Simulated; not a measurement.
# K4Al2Ca4, PBE: a self-consistent calculation at fixed positions

Program: an electronic-structure code (development build), plane waves with its own PAW datasets. The cell is a known structure type with other elements put in, at an estimated volume. It was generated, and needn't be a real material.

## Input

Lengths are in Å, energies in eV and positions fractional. Keys for the starting density, mixing and convergence are left out.

```yaml
crystal:
  lattice:
    - [0.0, 6.582556, 0.0]
    - [5.71689, -3.291278, 0.0]
    - [1.918722, 0.0, -8.626311]
  atoms:
    - { symbol: K, position: [0.25821, 0.2537, 0.99652] }
    - { symbol: K, position: [0.00451, 0.7463, 0.50348] }
    - { symbol: K, position: [0.74179, 0.7463, 0.00348] }
    - { symbol: K, position: [0.99549, 0.2537, 0.49652] }
    - { symbol: Al, position: [0.11899, 0.0, 0.75] }
    - { symbol: Al, position: [0.88101, 0.0, 0.25] }
    - { symbol: Ca, position: [0.48, 0.6998, 0.64933] }
    - { symbol: Ca, position: [0.7802, 0.3002, 0.85067] }
    - { symbol: Ca, position: [0.52, 0.3002, 0.35067] }
    - { symbol: Ca, position: [0.2198, 0.6998, 0.14933] }
kpoints:
  mp_grid: { grid: [3, 3, 2], shift: [0.0, 0.0, 0.0] }
magnetization:
  spin_polarized: false
scf:
  occupations: { method: fermi_dirac, width: 0.0558 }
  lower_state_search: "off"
hamiltonian:
  pseudopotentials: { kind: paw }
  xc: pbe
basis:
  ecutwfc: 420
```

## Result

- Free energy: -14486.4730 eV per cell, -1448.6473 eV per atom (its zero depends on the PAW datasets)
- Energy extrapolated to zero smearing: -14486.4364 eV per cell
- Valence electrons: 82
- k-points at the start of the run: 8
- Spin: not polarised

Electrons near each atom are the smooth valence density's integral over a sphere (radii in Å: K 1.40, Al 1.40, Ca 1.40). The spheres may overlap, only waves up to 11 Å⁻¹ are summed, and the values aren't ionic charges.

| Atom | Electrons |
|---|---|
| K 1 | 8.00 |
| K 2 | 8.00 |
| K 3 | 8.00 |
| K 4 | 8.00 |
| Al 5 | 1.87 |
| Al 6 | 1.87 |
| Ca 7 | 8.35 |
| Ca 8 | 8.35 |
| Ca 9 | 8.35 |
| Ca 10 | 8.35 |

Long-wave Fourier components of the smooth valence density, as its integral over the cell times exp(-iG·r), in electrons:

| h k l | d, Å | Re | Im |
|---|---|---|---|
| 1 0 0 | 5.670 | 3.89 | 0.00 |
| 1 -1 0 | 5.670 | 3.89 | 0.00 |
| 0 1 0 | 5.580 | -6.57 | 0.00 |
| 1 0 1 | 4.998 | -11.6 | 0.00 |
| 1 -1 -1 | 4.998 | 11.6 | 0.00 |
| 1 0 -1 | 4.515 | 3.98 | 0.00 |
| 1 -1 1 | 4.515 | -3.98 | 0.00 |
| 0 0 2 | 4.313 | 14.1 | 0.00 |
| 0 1 2 | 3.840 | 24.7 | 0.00 |
| 1 0 2 | 3.631 | -0.36 | 0.00 |
| 1 -1 -2 | 3.631 | -0.36 | 0.00 |
| 2 -1 0 | 3.291 | -3.09 | 0.00 |
| 1 -1 2 | 3.264 | 23.8 | 0.00 |
| 1 0 -2 | 3.264 | 23.8 | 0.00 |

This state isn't known to be the ground state.
